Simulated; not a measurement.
# DyH3NaCo2, r2SCAN: a self-consistent calculation at fixed positions

Program: an electronic-structure code (development build), plane waves with its own PAW datasets. The cell is a stack of two films. It was generated, and needn't be a real material.

## Input

Lengths are in Å, energies in eV and positions fractional. Keys for the starting density, mixing and convergence are left out.

```yaml
crystal:
  lattice:
    - [3.684529, 0.003385, -0.001761]
    - [1.839334, -3.237896, 0.053536]
    - [-0.003046, -0.108677, 6.267133]
  atoms:
    - { symbol: Dy, position: [0.272888, 0.47117, 0.229115], spin: 5.0 }
    - { symbol: H, position: [0.58846, 0.787884, 0.342763] }
    - { symbol: H, position: [0.912687, 0.140252, 0.098997] }
    - { symbol: Na, position: [0.783338, 0.290727, 0.527144] }
    - { symbol: H, position: [0.455087, 0.947139, 0.768222] }
    - { symbol: Co, position: [0.104574, 0.637651, 0.662814], spin: 3.0 }
    - { symbol: Co, position: [0.744632, 0.309011, 0.902057], spin: 3.0 }
kpoints:
  mp_grid: { grid: [6, 6, 3], shift: [0.5, 0.5, 0.5] }
magnetization:
  spin_polarized: true
scf:
  occupations: { method: fermi_dirac }
hamiltonian:
  pseudopotentials: { kind: paw }
  xc: r2scan
basis:
  ecutwfc: 500
```

## Result

- Free energy: -22412.9176 eV per cell, -3201.8454 eV per atom (its zero depends on the PAW datasets)
- Energy extrapolated to zero smearing: -22412.8589 eV per cell
- Valence electrons: 66
- k-points at the start of the run: 54
- Spin: collinear
- Total spin moment of the cell: about 7.7 μB

Electrons near each atom are the smooth valence density's integral over a sphere (radii in Å: Dy 1.40, H 0.66, Na 1.40, Co 1.39). The spheres may overlap, only waves up to 11 Å⁻¹ are summed, and the values aren't ionic charges. The spin moments are the program's own, from other spheres that don't overlap.

| Atom | Electrons | Spin moment, μB |
|---|---|---|
| Dy 1 | 18.02 | 4.62 |
| H 2 | 0.70 | -0.01 |
| H 3 | 0.86 | -0.01 |
| Na 4 | 9.11 | 0.00 |
| H 5 | 0.53 | -0.01 |
| Co 6 | 16.55 | 1.67 |
| Co 7 | 16.89 | 1.07 |

Long-wave Fourier components of the smooth valence density, as its integral over the cell times exp(-iG·r), in electrons:

| h k l | d, Å | Re | Im |
|---|---|---|---|
| 0 0 1 | 6.264 | -0.76 | 6.11 |
| 0 1 0 | 3.238 | -26.8 | -10.8 |
| 1 0 0 | 3.205 | 8.66 | -0.76 |
| 1 1 0 | 3.200 | 16.8 | 17.7 |
| 0 0 2 | 3.132 | -8.35 | -4.81 |
| 0 1 1 | 2.917 | -1.49 | -6.83 |
| 1 0 -1 | 2.874 | 6.75 | -3.30 |
| 1 1 1 | 2.869 | 9.02 | 1.92 |
| 0 1 -1 | 2.837 | 3.27 | -11.6 |
| 1 0 1 | 2.833 | -19.0 | 15.8 |
| 1 1 -1 | 2.831 | 0.64 | -12.3 |
| 0 1 2 | 2.291 | 22.8 | -5.66 |
| 1 0 -2 | 2.260 | 15.6 | 30.0 |
| 1 1 2 | 2.257 | 24.1 | -10.3 |

This state isn't known to be the ground state. An open f shell has many self-consistent states, and a run often ends in a higher one.
